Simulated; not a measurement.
# Ca2Ti2O6, HSE06: a self-consistent calculation at fixed positions

Program: an electronic-structure code (development build), plane waves with its own PAW datasets. The cell is strained, with displaced atoms. It was generated, and needn't be a real material.

## Input

Lengths are in Å, energies in eV and positions fractional. Keys for the starting density, mixing and convergence are left out.

```yaml
crystal:
  lattice:
    - [-0.030364, 5.633185, 0.025218]
    - [5.403505, -0.030364, 0.080919]
    - [2.629301, 2.783562, -3.884755]
  atoms:
    - { symbol: Ca, position: [0.748136, 0.263179, 0.492153] }
    - { symbol: Ca, position: [0.264213, 0.741159, 0.475107] }
    - { symbol: Ti, position: [0.001019, 0.00509, 0.980312] }
    - { symbol: Ti, position: [0.519213, 0.502745, 0.988233] }
    - { symbol: O, position: [0.245252, 0.255209, 0.475402] }
    - { symbol: O, position: [0.769521, 0.766244, 0.496217] }
    - { symbol: O, position: [0.746294, 0.23899, 0.973166] }
    - { symbol: O, position: [0.228846, 0.252488, 0.010799] }
    - { symbol: O, position: [0.270199, 0.751746, 0.037431] }
    - { symbol: O, position: [0.774867, 0.73098, 0.98738] }
kpoints:
  mp_grid: { grid: [2, 2, 3], shift: [0, 0, 0] }
magnetization:
  spin_polarized: false
scf:
  occupations: { method: fermi_dirac }
hamiltonian:
  pseudopotentials: { kind: paw }
  xc: hse06
basis:
  ecutwfc: 420
```

## Result

The hybrid ran on the mesh above. Its free energy and density were then corrected to a 4×4×5 mesh, by adding the change that a PBE run showed between the two meshes.

- Free energy: -12052.7467 eV per cell, -1205.2747 eV per atom (its zero depends on the PAW datasets)
- Valence electrons: 80
- k-points at the start of the run: 8
- Spin: not polarised

Electrons near each atom are the smooth valence density's integral over a sphere (radii in Å: Ca 1.40, Ti 1.40, O 0.95). The spheres may overlap, only waves up to 11 Å⁻¹ are summed, and the values aren't ionic charges.

| Atom | Electrons |
|---|---|
| Ca 1 | 8.29 |
| Ca 2 | 8.34 |
| Ti 3 | 11.73 |
| Ti 4 | 12.07 |
| O 5 | 5.76 |
| O 6 | 5.74 |
| O 7 | 5.78 |
| O 8 | 5.74 |
| O 9 | 5.74 |
| O 10 | 5.80 |

Long-wave Fourier components of the smooth valence density, as its integral over the cell times exp(-iG·r), in electrons:

| h k l | d, Å | Re | Im |
|---|---|---|---|
| 1 0 0 | 4.601 | 0.91 | 0.98 |
| 1 0 1 | 4.561 | -3.88 | 1.58 |
| 0 1 0 | 4.517 | -0.95 | -0.15 |
| 0 1 1 | 4.394 | 1.74 | 0.32 |
| 0 0 1 | 3.936 | 13.7 | -0.94 |
| 1 -1 0 | 3.921 | 13.6 | 0.12 |
| 1 1 1 | 3.877 | 13.1 | -1.81 |
| 2 0 1 | 2.816 | 15.7 | 1.15 |
| 1 1 0 | 2.801 | 15.2 | -1.31 |
| 1 -1 1 | 2.799 | 15.3 | 1.17 |
| 1 -1 -1 | 2.757 | 14.4 | -2.71 |
| 1 1 2 | 2.725 | 13.6 | 1.35 |
| 0 2 1 | 2.701 | 14.9 | -0.10 |
| 2 -1 1 | 2.394 | 2.03 | 1.07 |

This state isn't known to be the ground state.
